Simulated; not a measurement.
# Sn4Y4Au4, a composed functional: a self-consistent calculation at fixed positions

Program: an electronic-structure code (development build), plane waves with its own PAW datasets. The cell is strained, with displaced atoms. It was generated, and needn't be a real material.

## Input

Lengths are in Å, energies in eV and positions fractional. Keys for the starting density, mixing and convergence are left out.

```yaml
crystal:
  lattice:
    - [6.88977, 3.959489, -0.156905]
    - [-2.350956, 4.053653, -0.223617]
    - [2.322459, 3.626526, 7.025657]
  atoms:
    - { symbol: Sn, position: [0.089318, 0.744194, 0.490771] }
    - { symbol: Sn, position: [0.61554, 0.227332, 0.4665] }
    - { symbol: Sn, position: [0.168114, 0.524286, 0.98156] }
    - { symbol: Sn, position: [0.680522, 0.99732, 0.96674] }
    - { symbol: "Y", position: [0.356948, 0.354903, 0.241517] }
    - { symbol: "Y", position: [0.883457, 0.903307, 0.233356] }
    - { symbol: "Y", position: [0.12621, 0.120973, 0.748582] }
    - { symbol: "Y", position: [0.614052, 0.614412, 0.762156] }
    - { symbol: Au, position: [0.289777, 0.971255, 0.059412] }
    - { symbol: Au, position: [0.804724, 0.467365, 0.059262] }
    - { symbol: Au, position: [0.371215, 0.721908, 0.582772] }
    - { symbol: Au, position: [0.877427, 0.219245, 0.562313] }
kpoints:
  mp_grid: { grid: [3, 4, 3], shift: [0.0, 0.0, 0.0] }
magnetization:
  spin_polarized: false
scf:
  occupations: { method: fermi_dirac, width: 0.014 }
  lower_state_search: "off"
hamiltonian:
  pseudopotentials: { kind: paw }
  xc: { exchange: rpbe, correlation: lyp }
basis:
  ecutwfc: 420
```

## Result

- Free energy: -92135.3310 eV per cell, -7677.9442 eV per atom (its zero depends on the PAW datasets)
- Energy extrapolated to zero smearing: -92135.3301 eV per cell
- Valence electrons: 176
- k-points at the start of the run: 19
- Spin: not polarised

Electrons near each atom are the smooth valence density's integral over a sphere (radii in Å: Sn 1.40, Y 1.40, Au 1.40). The spheres may overlap, only waves up to 11 Å⁻¹ are summed, and the values aren't ionic charges.

| Atom | Electrons |
|---|---|
| Sn 1 | 12.48 |
| Sn 2 | 12.51 |
| Sn 3 | 12.58 |
| Sn 4 | 12.49 |
| Y 5 | 8.94 |
| Y 6 | 9.00 |
| Y 7 | 8.98 |
| Y 8 | 8.96 |
| Au 9 | 18.09 |
| Au 10 | 18.04 |
| Au 11 | 18.04 |
| Au 12 | 18.08 |

Long-wave Fourier components of the smooth valence density, as the integral over the cell of the density times exp(-iG·r), in electrons:

| h k l | d, Å | Re | Im |
|---|---|---|---|
| 0 0 1 | 7.186 | 3.24 | 3.35 |
| 1 0 0 | 7.072 | 4.77 | -0.44 |
| 1 0 1 | 6.836 | 0.83 | -3.46 |
| 0 1 0 | 4.573 | 3.01 | -0.31 |
| 0 1 1 | 4.319 | -6.52 | 1.16 |
| 1 0 -1 | 4.177 | -1.26 | 0.97 |
| 1 -1 0 | 4.037 | -25.9 | 1.18 |
| 1 0 2 | 4.032 | -1.13 | -0.34 |
| 1 1 1 | 4.013 | -19.1 | -0.38 |
| 2 0 1 | 3.971 | -18.3 | 0.22 |
| 1 1 0 | 3.669 | 23.3 | -9.00 |
| 1 -1 1 | 3.619 | -15.8 | -14.2 |
| 0 0 2 | 3.593 | 46.9 | -29.7 |
| 2 0 0 | 3.536 | -27.9 | 8.56 |

This state isn't known to be the ground state.
